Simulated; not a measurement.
# Cu2Br4, PBE: a self-consistent calculation at fixed positions

Program: an electronic-structure code (development build), plane waves with its own PAW datasets. The cell is strained, with displaced atoms. It was generated, and needn't be a real material.

## Input

Lengths are in Å, energies in eV and positions fractional. Keys for the starting density, mixing and convergence are left out.

```yaml
crystal:
  lattice:
    - [3.657544, 5.127833, 0.101865]
    - [3.643279, -1.69941, -0.058856]
    - [-0.088801, 1.564834, -6.387825]
  atoms:
    - { symbol: Cu, position: [0.006756, 0.01869, 0.985883] }
    - { symbol: Cu, position: [0.485669, 0.508685, 0.968679] }
    - { symbol: Br, position: [0.404727, 0.789661, 0.757096] }
    - { symbol: Br, position: [0.801108, 0.351497, 0.75692] }
    - { symbol: Br, position: [0.167826, 0.660229, 0.214438] }
    - { symbol: Br, position: [0.664308, 0.079438, 0.192747] }
kpoints:
  mp_grid: { grid: [3, 5, 3], shift: [0.5, 0.5, 0.5] }
magnetization:
  spin_polarized: false
scf:
  occupations: { method: fermi_dirac }
  lower_state_search: "off"
hamiltonian:
  pseudopotentials: { kind: paw }
  xc: pbe
basis:
  ecutwfc: 420
```

## Result

- Free energy: -24382.8203 eV per cell, -4063.8034 eV per atom (its zero depends on the PAW datasets)
- Energy extrapolated to zero smearing: -24382.7490 eV per cell
- Valence electrons: 66
- k-points at the start of the run: 23
- Spin: not polarised

Electrons near each atom are the smooth valence density's integral over a sphere (radii in Å: Cu 1.40, Br 1.40). The spheres may overlap, only waves up to 11 Å⁻¹ are summed, and the values aren't ionic charges.

| Atom | Electrons |
|---|---|
| Cu 1 | 18.43 |
| Cu 2 | 19.30 |
| Br 3 | 6.54 |
| Br 4 | 6.22 |
| Br 5 | 6.12 |
| Br 6 | 6.10 |

Long-wave Fourier components of the smooth valence density, as the integral over the cell of the density times exp(-iG·r), in electrons:

| h k l | d, Å | Re | Im |
|---|---|---|---|
| 0 0 1 | 6.423 | 38.7 | 5.47 |
| 1 0 0 | 6.079 | -2.91 | -0.18 |
| 1 0 1 | 4.912 | -1.91 | -5.92 |
| 1 0 -1 | 4.044 | 1.41 | 2.33 |
| 0 1 0 | 3.918 | -0.07 | 1.22 |
| 1 1 0 | 3.647 | 36.2 | -1.42 |
| 0 1 -1 | 3.563 | 0.13 | 3.22 |
| 0 0 2 | 3.212 | 16.9 | 5.48 |
| 1 1 -1 | 3.184 | 18.4 | -6.12 |
| 0 1 1 | 3.162 | 1.35 | -4.41 |
| 1 1 1 | 3.159 | 40.4 | 5.29 |
| 1 0 2 | 3.096 | 3.38 | -5.39 |
| 2 0 0 | 3.039 | 24.6 | 0.79 |
| 1 -1 0 | 3.026 | 18.6 | 5.86 |

This state isn't known to be the ground state.
